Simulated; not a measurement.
# MoO6Ba2La, r2SCAN with spin-orbit coupling: a self-consistent calculation at fixed positions

Program: an electronic-structure code (development build), plane waves with its own PAW datasets. The cell is a known structure type with other elements put in, at an estimated volume. It was generated, and needn't be a real material.

## Input

Lengths are in Å, energies in eV and positions fractional. Keys for the starting density, mixing and convergence are left out.

```yaml
crystal:
  lattice:
    - [0.0, 5.958758, 0.0]
    - [5.958758, 0.0, 0.0]
    - [2.979379, 2.979379, -4.222783]
  atoms:
    - { symbol: Mo, position: [0.5, 0.5, 0.0] }
    - { symbol: O, position: [0.292, 0.242, 0.0] }
    - { symbol: O, position: [0.242, 0.708, 0.0] }
    - { symbol: O, position: [0.708, 0.758, 0.0] }
    - { symbol: O, position: [0.758, 0.292, 0.0] }
    - { symbol: Ba, position: [0.75, 0.25, 0.5] }
    - { symbol: Ba, position: [0.25, 0.75, 0.5] }
    - { symbol: O, position: [0.271, 0.271, 0.458] }
    - { symbol: O, position: [0.729, 0.729, 0.542] }
    - { symbol: La, position: [0.0, 0.0, 0.0] }
kpoints:
  mp_grid: { grid: [4, 4, 4], shift: [0.0, 0.0, 0.5] }
magnetization:
  noncollinear: true
  spin_orbit: true
scf:
  occupations: { method: fermi_dirac }
hamiltonian:
  pseudopotentials: { kind: paw_fr }
  xc: r2scan
basis:
  ecutwfc: 500
```

## Result

- Free energy: -26539.5139 eV per cell, -2653.9514 eV per atom (its zero depends on the PAW datasets)
- Energy extrapolated to zero smearing: -26539.4511 eV per cell
- Valence electrons: 81
- k-points at the start of the run: 64 (the crystal's symmetry wasn't imposed)
- Spin: spinor wavefunctions, with every site's spin moment under 0.01 μB

Electrons near each atom are the smooth valence density's integral over a sphere (radii in Å: Mo 1.40, O 0.95, Ba 1.40, La 1.40). The spheres may overlap, only waves up to 11 Å⁻¹ are summed, and the values aren't ionic charges.

| Atom | Electrons |
|---|---|
| Mo 1 | 13.45 |
| O 2 | 5.76 |
| O 3 | 5.76 |
| O 4 | 5.76 |
| O 5 | 5.76 |
| Ba 6 | 7.36 |
| Ba 7 | 7.36 |
| O 8 | 5.77 |
| O 9 | 5.77 |
| La 10 | 8.62 |

Long-wave Fourier components of the smooth valence density, as its integral over the cell times exp(-iG·r), in electrons:

| h k l | d, Å | Re | Im |
|---|---|---|---|
| 0 1 0 | 4.869 | -7.17 | 0.00 |
| 0 1 1 | 4.869 | -7.17 | 0.00 |
| 1 0 0 | 4.869 | -7.17 | 0.00 |
| 1 0 1 | 4.869 | -7.17 | 0.00 |
| 0 0 1 | 4.223 | 16.2 | 0.00 |
| 1 1 1 | 4.213 | 15.5 | 0.00 |
| 1 -1 0 | 4.213 | 15.5 | 0.00 |
| 1 1 0 | 2.983 | 9.25 | 0.00 |
| 1 1 2 | 2.983 | 9.25 | 0.00 |
| 1 -1 1 | 2.983 | 9.25 | 0.00 |
| 1 -1 -1 | 2.983 | 9.25 | 0.00 |
| 0 2 1 | 2.979 | 10.4 | 0.00 |
| 2 0 1 | 2.979 | 10.4 | 0.00 |
| 0 1 2 | 2.545 | -1.82 | 0.00 |

A later search on this cell and these settings reached a state 7.1 meV per atom lower, so the state above isn't the ground state.
